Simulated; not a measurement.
# Ir9Zr2, r2SCAN: a self-consistent calculation at fixed positions

Program: an electronic-structure code (development build), plane waves with its own PAW datasets. The cell is a crystal's, with a point defect. It was generated, and needn't be a real material.

## Input

Lengths are in Å, energies in eV and positions fractional. Keys for the starting density, mixing and convergence are left out.

```yaml
crystal:
  lattice:
    - [-3.48316, 0.04747, 3.458446]
    - [3.467462, -0.040996, 3.442747]
    - [-0.088466, 6.896443, 0.006474]
  atoms:
    - { symbol: Ir, position: [0.005785, 0.248601, 0.641746] }
    - { symbol: Ir, position: [0.49866, 0.736325, 0.129546] }
    - { symbol: Ir, position: [0.248542, 0.496645, 0.861786] }
    - { symbol: Ir, position: [0.725376, 0.995241, 0.38121] }
    - { symbol: Ir, position: [0.260894, 0.01154, 0.35551] }
    - { symbol: Ir, position: [0.74773, 0.499692, 0.882199] }
    - { symbol: Ir, position: [0.025699, 0.758275, 0.629257] }
    - { symbol: Ir, position: [0.020747, 0.504526, 0.262228] }
    - { symbol: Ir, position: [0.499629, 0.03499, 0.751595] }
    - { symbol: Zr, position: [0.995265, 0.020293, 0.003001] }
    - { symbol: Zr, position: [0.494065, 0.496145, 0.505411] }
kpoints:
  mp_grid: { grid: [4, 4, 3], shift: [0.5, 0.5, 0.0] }
magnetization:
  spin_polarized: false
scf:
  occupations: { method: fermi_dirac }
  lower_state_search: "off"
hamiltonian:
  pseudopotentials: { kind: paw }
  xc: r2scan
basis:
  ecutwfc: 500
```

## Result

- Free energy: -115926.1046 eV per cell, -10538.7368 eV per atom (its zero depends on the PAW datasets)
- Energy extrapolated to zero smearing: -115925.8985 eV per cell
- Valence electrons: 177
- k-points at the start of the run: 24
- Spin: not polarised

Electrons near each atom are the smooth valence density's integral over a sphere (radii in Å: Ir 1.40, Zr 1.40). The spheres may overlap, only waves up to 11 Å⁻¹ are summed, and the values aren't ionic charges.

| Atom | Electrons |
|---|---|
| Ir 1 | 17.01 |
| Ir 2 | 16.61 |
| Ir 3 | 16.92 |
| Ir 4 | 16.65 |
| Ir 5 | 16.73 |
| Ir 6 | 16.73 |
| Ir 7 | 16.79 |
| Ir 8 | 15.97 |
| Ir 9 | 16.08 |
| Zr 10 | 10.21 |
| Zr 11 | 10.33 |

Long-wave Fourier components of the smooth valence density, as its integral over the cell times exp(-iG·r), in electrons:

| h k l | d, Å | Re | Im |
|---|---|---|---|
| 0 0 1 | 6.895 | -10.1 | 11.5 |
| 1 0 0 | 4.908 | 10.2 | -4.84 |
| 0 1 0 | 4.886 | -0.80 | 8.70 |
| 1 0 1 | 4.035 | -8.53 | 6.41 |
| 0 1 -1 | 4.018 | -31.0 | 17.6 |
| 1 0 -1 | 3.962 | -8.15 | -2.34 |
| 0 1 1 | 3.955 | -6.01 | -3.53 |
| 1 -1 0 | 3.474 | -9.53 | 11.1 |
| 1 1 0 | 3.451 | -9.13 | -7.49 |
| 0 0 2 | 3.447 | -15.0 | 12.1 |
| 1 -1 1 | 3.135 | 10.9 | 6.54 |
| 1 1 1 | 3.088 | -7.19 | -7.53 |
| 1 1 -1 | 3.083 | 11.5 | -13.8 |
| 1 -1 -1 | 3.071 | -5.36 | 5.91 |

This state isn't known to be the ground state.
